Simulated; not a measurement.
# AlSe2, PBE: a self-consistent calculation at fixed positions

Program: an electronic-structure code (development build), plane waves with its own PAW datasets. The cell is a known structure type with other elements put in, at an estimated volume. It was generated, and needn't be a real material.

## Input

Lengths are in Å, energies in eV and positions fractional. Keys for the starting density, mixing and convergence are left out.

```yaml
crystal:
  lattice:
    - [3.624958, 0.0, 0.0]
    - [-1.812479, 3.139307, 0.0]
    - [0.0, 0.0, 5.834973]
  atoms:
    - { symbol: Al, position: [0.0, 0.0, 0.0] }
    - { symbol: Se, position: [0.3333, 0.6667, 0.249] }
    - { symbol: Se, position: [0.6667, 0.3333, 0.751] }
kpoints:
  mp_grid: { grid: [6, 6, 3], shift: [0.0, 0.0, 0.5] }
magnetization:
  spin_polarized: false
scf:
  occupations: { method: fermi_dirac }
  lower_state_search: "off"
hamiltonian:
  pseudopotentials: { kind: paw }
  xc: pbe
basis:
  ecutwfc: 420
```

## Result

- Free energy: -11477.2197 eV per cell, -3825.7399 eV per atom (its zero depends on the PAW datasets)
- Energy extrapolated to zero smearing: -11477.1810 eV per cell
- Valence electrons: 35
- k-points at the start of the run: 34
- Spin: not polarised

Electrons near each atom are the smooth valence density's integral over a sphere (radii in Å: Al 1.40, Se 1.40). The spheres may overlap, only waves up to 11 Å⁻¹ are summed, and the values aren't ionic charges.

| Atom | Electrons |
|---|---|
| Al 1 | 2.24 |
| Se 2 | 14.95 |
| Se 3 | 14.95 |

Long-wave Fourier components of the smooth valence density, as its integral over the cell times exp(-iG·r), in electrons:

| h k l | d, Å | Re | Im |
|---|---|---|---|
| 0 0 1 | 5.835 | 2.06 | 0.00 |
| 0 1 0 | 3.139 | -10.6 | 0.00 |
| 1 0 0 | 3.139 | -10.6 | 0.00 |
| 1 -1 0 | 3.139 | -10.6 | 0.00 |
| 0 0 2 | 2.917 | -20.9 | 0.00 |
| 0 1 1 | 2.765 | 18.0 | 0.00 |
| 0 1 -1 | 2.765 | -17.6 | 0.00 |
| 1 0 1 | 2.765 | -17.6 | 0.00 |
| 1 0 -1 | 2.765 | 18.0 | 0.00 |
| 1 -1 1 | 2.765 | 18.0 | 0.00 |
| 1 -1 -1 | 2.765 | -17.6 | 0.00 |
| 0 1 2 | 2.137 | 8.43 | 0.00 |
| 0 1 -2 | 2.137 | 7.94 | 0.00 |
| 1 0 2 | 2.137 | 7.94 | 0.00 |

This state isn't known to be the ground state.
